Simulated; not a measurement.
# BaGeAlH, a composed functional: a self-consistent calculation at fixed positions

Program: an electronic-structure code (development build), plane waves with its own PAW datasets. The cell is a crystal's, with a point defect. It was generated, and needn't be a real material.

## Input

Lengths are in Å, energies in eV and positions fractional. Keys for the starting density, mixing and convergence are left out.

```yaml
crystal:
  lattice:
    - [2.171172, 3.778222, 0.024616]
    - [-2.118344, 3.747722, 0.0141]
    - [0.012625, 0.026835, 5.320411]
  atoms:
    - { symbol: Ba, position: [0.0464, 0.990291, 0.994108] }
    - { symbol: Ge, position: [0.682034, 0.672037, 0.541475] }
    - { symbol: Al, position: [0.354874, 0.35402, 0.435965] }
    - { symbol: H, position: [0.665024, 0.659632, 0.862173] }
kpoints:
  mp_grid: { grid: [5, 5, 4], shift: [0.0, 0.5, 0.0] }
magnetization:
  spin_polarized: false
scf:
  occupations: { method: fermi_dirac, width: 0.1033 }
  lower_state_search: "off"
hamiltonian:
  pseudopotentials: { kind: paw }
  xc: { exchange: rpbe, correlation: vwn5 }
basis:
  ecutwfc: 420
```

## Result

- Free energy: -10931.8851 eV per cell, -2732.9713 eV per atom (its zero depends on the PAW datasets)
- Energy extrapolated to zero smearing: -10931.8788 eV per cell
- Valence electrons: 28
- k-points at the start of the run: 51
- Spin: not polarised

Electrons near each atom are the smooth valence density's integral over a sphere (radii in Å: Ba 1.40, Ge 1.40, Al 1.40, H 0.66). The spheres may overlap, only waves up to 11 Å⁻¹ are summed, and the values aren't ionic charges.

| Atom | Electrons |
|---|---|
| Ba 1 | 7.44 |
| Ge 2 | 13.10 |
| Al 3 | 2.19 |
| H 4 | 0.73 |

Long-wave Fourier components of the smooth valence density, as the integral over the cell of the density times exp(-iG·r), in electrons:

| h k l | d, Å | Re | Im |
|---|---|---|---|
| 0 0 1 | 5.320 | -6.14 | 3.33 |
| 1 1 0 | 3.763 | -2.61 | -9.39 |
| 1 0 0 | 3.749 | -1.04 | 8.32 |
| 0 1 0 | 3.704 | -1.49 | 9.64 |
| 1 1 1 | 3.087 | 12.1 | 4.22 |
| 1 0 1 | 3.078 | 4.46 | -9.88 |
| 1 1 -1 | 3.057 | 6.32 | 7.37 |
| 1 0 -1 | 3.051 | 10.4 | -7.82 |
| 0 1 1 | 3.041 | 5.06 | -8.49 |
| 0 1 -1 | 3.038 | 11.0 | -6.17 |
| 0 0 2 | 2.660 | 10.6 | -3.50 |
| 1 1 2 | 2.183 | -5.10 | -3.54 |
| 1 0 2 | 2.179 | 1.69 | 7.25 |
| 2 1 0 | 2.179 | 9.28 | -2.40 |

This state isn't known to be the ground state.
